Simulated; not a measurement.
# In3Dy, PBE: a self-consistent calculation at fixed positions

Program: an electronic-structure code (development build), plane waves with its own PAW datasets. The cell is a known structure type with other elements put in, then strained and with its atoms displaced. It was generated, and needn't be a real material.

## Input

Lengths are in Å, energies in eV and positions fractional. Keys for the starting density, mixing and convergence are left out.

```yaml
crystal:
  lattice:
    - [4.425246, -0.052523, -0.005305]
    - [-0.052523, 4.43953, 0.027906]
    - [-0.005305, 0.027906, 4.477907]
  atoms:
    - { symbol: In, position: [0.033347, 0.507596, 0.438149] }
    - { symbol: In, position: [0.528409, 0.959768, 0.471883] }
    - { symbol: In, position: [0.473304, 0.474378, 0.037599] }
    - { symbol: Dy, position: [0.965908, 0.073874, 0.98913] }
kpoints:
  mp_grid: { grid: [4, 4, 4], shift: [0.5, 0.0, 0.5] }
magnetization:
  spin_polarized: false
scf:
  occupations: { method: fermi_dirac }
  lower_state_search: "off"
hamiltonian:
  pseudopotentials: { kind: paw }
  xc: pbe
basis:
  ecutwfc: 420
```

## Result

- Free energy: -27395.4499 eV per cell, -6848.8625 eV per atom (its zero depends on the PAW datasets)
- Energy extrapolated to zero smearing: -27395.0777 eV per cell
- Valence electrons: 59
- k-points at the start of the run: 32
- Spin: not polarised

Electrons near each atom are the smooth valence density's integral over a sphere (radii in Å: In 1.40, Dy 1.40). The spheres may overlap, only waves up to 11 Å⁻¹ are summed, and the values aren't ionic charges.

| Atom | Electrons |
|---|---|
| In 1 | 11.68 |
| In 2 | 11.60 |
| In 3 | 11.70 |
| Dy 4 | 18.12 |

Long-wave Fourier components of the smooth valence density, as its integral over the cell times exp(-iG·r), in electrons:

| h k l | d, Å | Re | Im |
|---|---|---|---|
| 0 0 1 | 4.478 | 6.54 | -6.73 |
| 0 1 0 | 4.438 | 4.09 | -5.78 |
| 1 0 0 | 4.424 | 5.65 | 1.43 |
| 0 1 1 | 3.172 | 4.44 | -5.18 |
| 1 -1 0 | 3.171 | 3.10 | 12.9 |
| 1 0 -1 | 3.151 | 6.54 | 0.54 |
| 1 0 1 | 3.144 | 4.79 | 2.73 |
| 0 1 -1 | 3.133 | 3.27 | -13.6 |
| 1 1 0 | 3.097 | 4.58 | 0.71 |
| 1 -1 -1 | 2.601 | 26.5 | 0.86 |
| 1 -1 1 | 2.575 | 27.2 | 5.94 |
| 1 1 1 | 2.556 | 29.9 | 1.03 |
| 1 1 -1 | 2.539 | 27.3 | -4.54 |
| 0 0 2 | 2.239 | 23.7 | 4.55 |

This state isn't known to be the ground state.
